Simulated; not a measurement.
# Fe4C4O12, PBE +U: a self-consistent calculation at fixed positions

Program: an electronic-structure code (development build), plane waves with its own PAW datasets. The cell matches entry 9016640 of the Crystallography Open Database, at 1.015 times its volume per atom.

## Input

Lengths are in Å, energies in eV and positions fractional. Keys for the starting density, mixing and convergence are left out.

```yaml
crystal:
  lattice:
    - [0.0, 2.71303162, 10.25713839]
    - [4.69912578, 0.0, 0.0]
    - [0.0, -2.71304167, 5.12856919]
  atoms:
    - { symbol: Fe, position: [0.0, 0.0, 0.0], spin: 4.0 }
    - { symbol: Fe, position: [0.5, 0.5, 0.0], spin: 4.0 }
    - { symbol: Fe, position: [0.0, 0.5, 0.5], spin: 4.0 }
    - { symbol: Fe, position: [0.5, 0.0, 0.5], spin: -4.0 }
    - { symbol: C, position: [0.25, 0.0, 0.25], spin: 0.0 }
    - { symbol: C, position: [0.75, 0.5, 0.25], spin: 0.0 }
    - { symbol: C, position: [0.25, 0.5, 0.75], spin: 0.0 }
    - { symbol: C, position: [0.75, 0.0, 0.75], spin: 0.0 }
    - { symbol: O, position: [0.25, 0.2741, 0.25], spin: 0.0 }
    - { symbol: O, position: [0.75, 0.7741, 0.25], spin: 0.0 }
    - { symbol: O, position: [0.38705, 0.86295, 0.9759], spin: 0.0 }
    - { symbol: O, position: [0.88705, 0.36295, 0.9759], spin: 0.0 }
    - { symbol: O, position: [0.11295, 0.86295, 0.5241], spin: 0.0 }
    - { symbol: O, position: [0.61295, 0.36295, 0.5241], spin: 0.0 }
    - { symbol: O, position: [0.25, 0.2259, 0.75], spin: 0.0 }
    - { symbol: O, position: [0.75, 0.7259, 0.75], spin: 0.0 }
    - { symbol: O, position: [0.11295, 0.63705, 0.0241], spin: 0.0 }
    - { symbol: O, position: [0.61295, 0.13705, 0.0241], spin: 0.0 }
    - { symbol: O, position: [0.38705, 0.63705, 0.4759], spin: 0.0 }
    - { symbol: O, position: [0.88705, 0.13705, 0.4759], spin: 0.0 }
kpoints:
  mp_grid: { grid: [3, 4, 5], shift: [0.5, 0.0, 0.5] }
magnetization:
  spin_polarized: true
scf:
  occupations: { method: gaussian, width: 0.0167 }
hamiltonian:
  pseudopotentials: { kind: paw }
  xc: pbe
  hubbard:
    projectors: all-electron-ortho-atomic
    sites: [{ species: Fe, l: d, u_eff: 4.85 }]
total_charge: -2
basis:
  ecutwfc: 420
```

## Result

- Free energy: -25703.9704 eV per cell, -1285.1985 eV per atom (its zero depends on the PAW datasets)
- Energy extrapolated to zero smearing: -25703.9704 eV per cell
- Valence electrons: 154
- k-points at the start of the run: 31
- Spin: collinear
- Total spin moment of the cell: about 8.0 μB

Electrons near each atom are the smooth valence density's integral over a sphere (radii in Å: Fe 1.40, C 1.06, O 0.95). The spheres may overlap, only waves up to 11 Å⁻¹ are summed, and the values aren't ionic charges. The spin moments are the program's own, from other spheres that don't overlap.

| Atom | Electrons | Spin moment, μB |
|---|---|---|
| Fe 1 | 15.34 | 3.46 |
| Fe 2 | 15.33 | 3.46 |
| Fe 3 | 15.72 | 2.65 |
| Fe 4 | 15.73 | -2.59 |
| C 5 | 6.00 | 0.01 |
| C 6 | 6.00 | 0.00 |
| C 7 | 6.00 | 0.00 |
| C 8 | 6.00 | 0.01 |
| O 9 | 6.01 | 0.03 |
| O 10 | 6.01 | 0.01 |
| O 11 | 6.01 | 0.02 |
| O 12 | 6.01 | 0.03 |
| O 13 | 6.01 | 0.02 |
| O 14 | 6.01 | 0.02 |
| O 15 | 6.01 | 0.01 |
| O 16 | 6.01 | 0.03 |
| O 17 | 6.01 | 0.03 |
| O 18 | 6.01 | 0.02 |
| O 19 | 6.01 | 0.02 |
| O 20 | 6.01 | 0.02 |

Long-wave Fourier components of the smooth valence density, as its integral over the cell times exp(-iG·r), in electrons:

| h k l | d, Å | Re | Im |
|---|---|---|---|
| 1 0 1 | 5.591 | -0.04 | 0.00 |
| 2 0 1 | 5.129 | -0.49 | 0.00 |
| 1 1 0 | 3.934 | -0.69 | 0.00 |
| 1 -1 0 | 3.934 | -0.58 | 0.00 |
| 0 0 1 | 3.934 | -0.66 | 0.00 |
| 1 1 1 | 3.597 | 26.4 | 0.00 |
| 1 -1 1 | 3.597 | 26.5 | 0.00 |
| 2 0 0 | 3.597 | 26.6 | 0.00 |
| 3 0 1 | 3.478 | 0.09 | 0.00 |
| 2 -1 1 | 3.465 | -0.02 | 0.00 |
| 0 1 -1 | 3.017 | -0.07 | 0.00 |
| 3 0 2 | 2.878 | -0.10 | 0.00 |
| 2 1 0 | 2.856 | 0.06 | 0.00 |
| 2 -1 0 | 2.856 | 0.10 | 0.00 |

This state isn't known to be the ground state.
